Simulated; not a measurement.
# Cs2Gd2S4, PBE +U: a self-consistent calculation at fixed positions

Program: an electronic-structure code (development build), plane waves with its own PAW datasets. The cell matches entry 4004082 of the Crystallography Open Database, at 1.010 times its volume per atom.

## Input

Lengths are in Å, energies in eV and positions fractional. Keys for the starting density, mixing and convergence are left out.

```yaml
crystal:
  lattice:
    - [4.12908893, 0.0, 0.0]
    - [-2.06454447, 3.57589332, 0.0]
    - [0.0, 0.0, 16.06946438]
  atoms:
    - { symbol: Cs, position: [0.33333, 0.66667, 0.25], spin: 0.0 }
    - { symbol: Cs, position: [0.66666, 0.33333, 0.75], spin: 0.0 }
    - { symbol: Gd, position: [0.0, 0.0, 0.0], spin: 7.0 }
    - { symbol: Gd, position: [0.0, 0.0, 0.5], spin: -7.0 }
    - { symbol: S, position: [0.33333, 0.66667, 0.5996], spin: 0.0 }
    - { symbol: S, position: [0.66666, 0.33333, 0.0996], spin: 0.0 }
    - { symbol: S, position: [0.33333, 0.66667, 0.9004], spin: 0.0 }
    - { symbol: S, position: [0.66667, 0.33334, 0.4004], spin: 0.0 }
kpoints:
  mp_grid: { grid: [5, 5, 2], shift: [0.0, 0.0, 0.5] }
magnetization:
  spin_polarized: true
scf:
  occupations: { method: fermi_dirac }
hamiltonian:
  pseudopotentials: { kind: paw }
  xc: pbe
  hubbard:
    projectors: all-electron-ortho-atomic
    sites: [{ species: Gd, l: f, u_eff: 3.42 }]
basis:
  ecutwfc: 420
```

## Result

- Free energy: -33628.4635 eV per cell, -4203.5579 eV per atom (its zero depends on the PAW datasets)
- Energy extrapolated to zero smearing: -33628.4635 eV per cell
- Valence electrons: 78
- k-points at the start of the run: 7
- Spin: collinear
- Total spin moment of the cell: about 0.0 μB

Electrons near each atom are the smooth valence density's integral over a sphere (radii in Å: Cs 1.40, Gd 1.40, S 1.32). The spheres may overlap, only waves up to 11 Å⁻¹ are summed, and the values aren't ionic charges. The spin moments are the program's own, from other spheres that don't overlap.

| Atom | Electrons | Spin moment, μB |
|---|---|---|
| Cs 1 | 6.72 | 0.00 |
| Cs 2 | 6.72 | 0.00 |
| Gd 3 | 15.55 | 6.98 |
| Gd 4 | 15.55 | -6.98 |
| S 5 | 5.34 | 0.04 |
| S 6 | 5.34 | -0.04 |
| S 7 | 5.34 | -0.04 |
| S 8 | 5.34 | 0.04 |

Long-wave Fourier components of the smooth valence density, as the integral over the cell of the density times exp(-iG·r), in electrons:

| h k l | d, Å | Re | Im |
|---|---|---|---|
| 0 0 2 | 8.035 | 24.4 | 0.00 |
| 0 0 4 | 4.017 | 22.0 | 0.00 |
| 0 1 0 | 3.576 | 12.5 | 0.00 |
| 1 0 0 | 3.576 | 12.5 | 0.00 |
| 1 -1 0 | 3.576 | 12.5 | 0.00 |
| 0 1 1 | 3.490 | -0.07 | 0.00 |
| 0 1 -1 | 3.490 | 0.07 | 0.00 |
| 1 0 1 | 3.490 | 0.07 | 0.00 |
| 1 0 -1 | 3.490 | -0.07 | 0.00 |
| 1 -1 1 | 3.490 | -0.07 | 0.00 |
| 1 -1 -1 | 3.490 | 0.07 | 0.00 |
| 1 0 2 | 3.267 | 23.8 | 0.00 |
| 1 0 -2 | 3.267 | 23.8 | 0.00 |
| 1 -1 2 | 3.267 | 23.8 | 0.00 |

This state isn't known to be the ground state.
